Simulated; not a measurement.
# OsHf, r2SCAN: a self-consistent calculation at fixed positions

Program: an electronic-structure code (development build), plane waves with its own PAW datasets. The cell matches entry 1523505 of the Crystallography Open Database, at 0.991 times its volume per atom.

## Input

Lengths are in Å, energies in eV and positions fractional. Keys for the starting density, mixing and convergence are left out.

```yaml
crystal:
  lattice:
    - [3.229317, 0.0, 0.0]
    - [0.0, 3.229317, 0.0]
    - [0.0, 0.0, 3.229317]
  atoms:
    - { symbol: Os, position: [0.5, 0.5, 0.5] }
    - { symbol: Hf, position: [0.0, 0.0, 0.0] }
kpoints:
  mp_grid: { grid: [6, 6, 6], shift: [0.0, 0.0, 0.0] }
magnetization:
  spin_polarized: false
scf:
  occupations: { method: fermi_dirac }
  lower_state_search: "off"
hamiltonian:
  pseudopotentials: { kind: paw }
  xc: r2scan
basis:
  ecutwfc: 500
```

## Result

- Free energy: -27132.2025 eV per cell, -13566.1012 eV per atom (its zero depends on the PAW datasets)
- Energy extrapolated to zero smearing: -27132.1977 eV per cell
- Valence electrons: 42
- k-points at the start of the run: 20
- Spin: not polarised

Electrons near each atom are the smooth valence density's integral over a sphere (radii in Å: Os 1.40, Hf 1.40). The spheres may overlap, only waves up to 11 Å⁻¹ are summed, and the values aren't ionic charges.

| Atom | Electrons |
|---|---|
| Os 1 | 14.98 |
| Hf 2 | 24.23 |

Long-wave Fourier components of the smooth valence density, as its integral over the cell times exp(-iG·r), in electrons:

| h k l | d, Å | Re | Im |
|---|---|---|---|
| 0 0 1 | 3.229 | 8.44 | 0.00 |
| 0 1 0 | 3.229 | 8.44 | 0.00 |
| 1 0 0 | 3.229 | 8.44 | 0.00 |
| 0 1 1 | 2.284 | 20.3 | 0.00 |
| 0 1 -1 | 2.284 | 20.3 | 0.00 |
| 1 0 1 | 2.284 | 20.3 | 0.00 |
| 1 0 -1 | 2.284 | 20.3 | 0.00 |
| 1 1 0 | 2.284 | 20.3 | 0.00 |
| 1 -1 0 | 2.284 | 20.3 | 0.00 |
| 1 1 1 | 1.864 | 6.77 | 0.00 |
| 1 1 -1 | 1.864 | 6.77 | 0.00 |
| 1 -1 1 | 1.864 | 6.77 | 0.00 |
| 1 -1 -1 | 1.864 | 6.77 | 0.00 |
| 0 0 2 | 1.615 | 12.0 | 0.00 |

This state isn't known to be the ground state.
